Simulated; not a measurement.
# RhOsCr6, PBE: a self-consistent calculation at fixed positions

Program: an electronic-structure code (development build), plane waves with its own PAW datasets. The cell is a crystal's, with a point defect. It was generated, and needn't be a real material.

## Input

Lengths are in Å, energies in eV and positions fractional. Keys for the starting density, mixing and convergence are left out.

```yaml
crystal:
  lattice:
    - [4.876293, -0.092481, -0.004051]
    - [-0.092481, 4.633085, -0.070838]
    - [-0.004051, -0.070838, 4.515462]
  atoms:
    - { symbol: Rh, position: [0.007263, 0.998073, 0.023527] }
    - { symbol: Os, position: [0.514948, 0.47824, 0.484388] }
    - { symbol: Cr, position: [0.237609, 0.984062, 0.50148] }
    - { symbol: Cr, position: [0.522774, 0.719572, 0.997589] }
    - { symbol: Cr, position: [0.745533, 0.998447, 0.508823] }
    - { symbol: Cr, position: [0.527403, 0.256899, 0.006262] }
    - { symbol: Cr, position: [0.994211, 0.513189, 0.764445] }
    - { symbol: Cr, position: [0.993562, 0.522084, 0.264002] }
kpoints:
  mp_grid: { grid: [4, 4, 4], shift: [0.5, 0.0, 0.0] }
magnetization:
  spin_polarized: false
scf:
  occupations: { method: fermi_dirac, width: 0.1259 }
  lower_state_search: "off"
hamiltonian:
  pseudopotentials: { kind: paw }
  xc: pbe
basis:
  ecutwfc: 420
```

## Result

- Free energy: -38052.9306 eV per cell, -4756.6163 eV per atom (its zero depends on the PAW datasets)
- Energy extrapolated to zero smearing: -38052.6427 eV per cell
- Valence electrons: 117
- k-points at the start of the run: 32
- Spin: not polarised

Electrons near each atom are the smooth valence density's integral over a sphere (radii in Å: Rh 1.40, Os 1.40, Cr 1.40). The spheres may overlap, only waves up to 11 Å⁻¹ are summed, and the values aren't ionic charges.

| Atom | Electrons |
|---|---|
| Rh 1 | 16.64 |
| Os 2 | 15.23 |
| Cr 3 | 13.75 |
| Cr 4 | 13.95 |
| Cr 5 | 13.82 |
| Cr 6 | 14.02 |
| Cr 7 | 13.88 |
| Cr 8 | 13.99 |

Long-wave Fourier components of the smooth valence density, as its integral over the cell times exp(-iG·r), in electrons:

| h k l | d, Å | Re | Im |
|---|---|---|---|
| 1 0 0 | 4.873 | 2.27 | 5.23 |
| 0 1 0 | 4.629 | -1.14 | 2.14 |
| 0 0 1 | 4.514 | 1.35 | -2.76 |
| 1 -1 0 | 3.424 | 3.25 | -6.58 |
| 1 0 -1 | 3.316 | 1.41 | 2.18 |
| 1 0 1 | 3.307 | 0.67 | 1.19 |
| 1 1 0 | 3.293 | 5.54 | 1.42 |
| 0 1 -1 | 3.283 | -1.03 | 0.33 |
| 0 1 1 | 3.183 | -1.38 | 0.00 |
| 1 -1 1 | 2.756 | 2.24 | -1.29 |
| 1 -1 -1 | 2.700 | 5.55 | 3.13 |
| 1 1 -1 | 2.691 | 2.16 | 1.30 |
| 1 1 1 | 2.631 | 3.14 | -3.26 |
| 2 0 0 | 2.437 | 31.0 | -7.56 |

This state isn't known to be the ground state.
